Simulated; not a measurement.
# Cl2Si2N2H10, r2SCAN: a self-consistent calculation at fixed positions

Program: an electronic-structure code (development build), plane waves with its own PAW datasets. The cell is a known structure type with other elements put in, at an estimated volume. It was generated, and needn't be a real material.

## Input

Lengths are in Å, energies in eV and positions fractional. Keys for the starting density, mixing and convergence are left out.

```yaml
crystal:
  lattice:
    - [3.519831, 3.11032, 0.0]
    - [3.519831, -3.11032, 0.0]
    - [0.0, 0.0, -8.707951]
  atoms:
    - { symbol: Cl, position: [0.65433, 0.34567, 0.15496] }
    - { symbol: Cl, position: [0.34567, 0.65433, 0.65496] }
    - { symbol: Si, position: [0.8555, 0.1445, 0.9748] }
    - { symbol: Si, position: [0.1445, 0.8555, 0.4748] }
    - { symbol: "N", position: [0.1028, 0.8972, 0.0465] }
    - { symbol: "N", position: [0.8972, 0.1028, 0.5465] }
    - { symbol: H, position: [0.97, 0.316, 0.908] }
    - { symbol: H, position: [0.03, 0.684, 0.408] }
    - { symbol: H, position: [0.684, 0.03, 0.908] }
    - { symbol: H, position: [0.316, 0.97, 0.408] }
    - { symbol: H, position: [0.212899, 0.787101, 0.951919] }
    - { symbol: H, position: [0.787101, 0.212899, 0.451919] }
    - { symbol: H, position: [0.011496, 0.7436, 0.116048] }
    - { symbol: H, position: [0.988504, 0.2564, 0.616048] }
    - { symbol: H, position: [0.2564, 0.988504, 0.116048] }
    - { symbol: H, position: [0.7436, 0.011496, 0.616048] }
kpoints:
  mp_grid: { grid: [4, 4, 2], shift: [0.0, 0.0, 0.0] }
magnetization:
  spin_polarized: false
scf:
  occupations: { method: fermi_dirac }
  lower_state_search: "off"
hamiltonian:
  pseudopotentials: { kind: paw }
  xc: r2scan
basis:
  ecutwfc: 500
```

## Result

- Free energy: -4369.4822 eV per cell, -273.0926 eV per atom (its zero depends on the PAW datasets)
- Energy extrapolated to zero smearing: -4369.4089 eV per cell
- Valence electrons: 42
- k-points at the start of the run: 14
- Spin: not polarised

Electrons near each atom are the smooth valence density's integral over a sphere (radii in Å: Cl 1.28, Si 1.40, N 1.02, H 0.66). The spheres may overlap, only waves up to 11 Å⁻¹ are summed, and the values aren't ionic charges.

| Atom | Electrons |
|---|---|
| Cl 1 | 6.36 |
| Cl 2 | 6.36 |
| Si 3 | 5.54 |
| Si 4 | 5.54 |
| N 5 | 5.58 |
| N 6 | 5.58 |
| H 7 | 0.95 |
| H 8 | 0.95 |
| H 9 | 0.95 |
| H 10 | 0.95 |
| H 11 | 0.84 |
| H 12 | 0.84 |
| H 13 | 0.85 |
| H 14 | 0.85 |
| H 15 | 0.85 |
| H 16 | 0.85 |

Long-wave Fourier components of the smooth valence density, as its integral over the cell times exp(-iG·r), in electrons:

| h k l | d, Å | Re | Im |
|---|---|---|---|
| 0 1 0 | 4.662 | 6.33 | 0.00 |
| 1 0 0 | 4.662 | 6.33 | 0.00 |
| 0 0 2 | 4.354 | 10.1 | -11.3 |
| 0 1 1 | 4.110 | -3.05 | -2.09 |
| 0 1 -1 | 4.110 | 3.05 | -2.09 |
| 1 0 1 | 4.110 | 3.05 | 2.09 |
| 1 0 -1 | 4.110 | -3.05 | 2.09 |
| 1 1 0 | 3.520 | 19.5 | 0.00 |
| 0 1 2 | 3.182 | 8.37 | 1.25 |
| 0 1 -2 | 3.182 | 8.37 | -1.25 |
| 1 0 2 | 3.182 | 8.37 | 1.25 |
| 1 0 -2 | 3.182 | 8.37 | -1.25 |
| 1 -1 0 | 3.110 | -4.35 | 0.00 |
| 1 -1 1 | 2.929 | -10.0 | -7.81 |

This state isn't known to be the ground state.
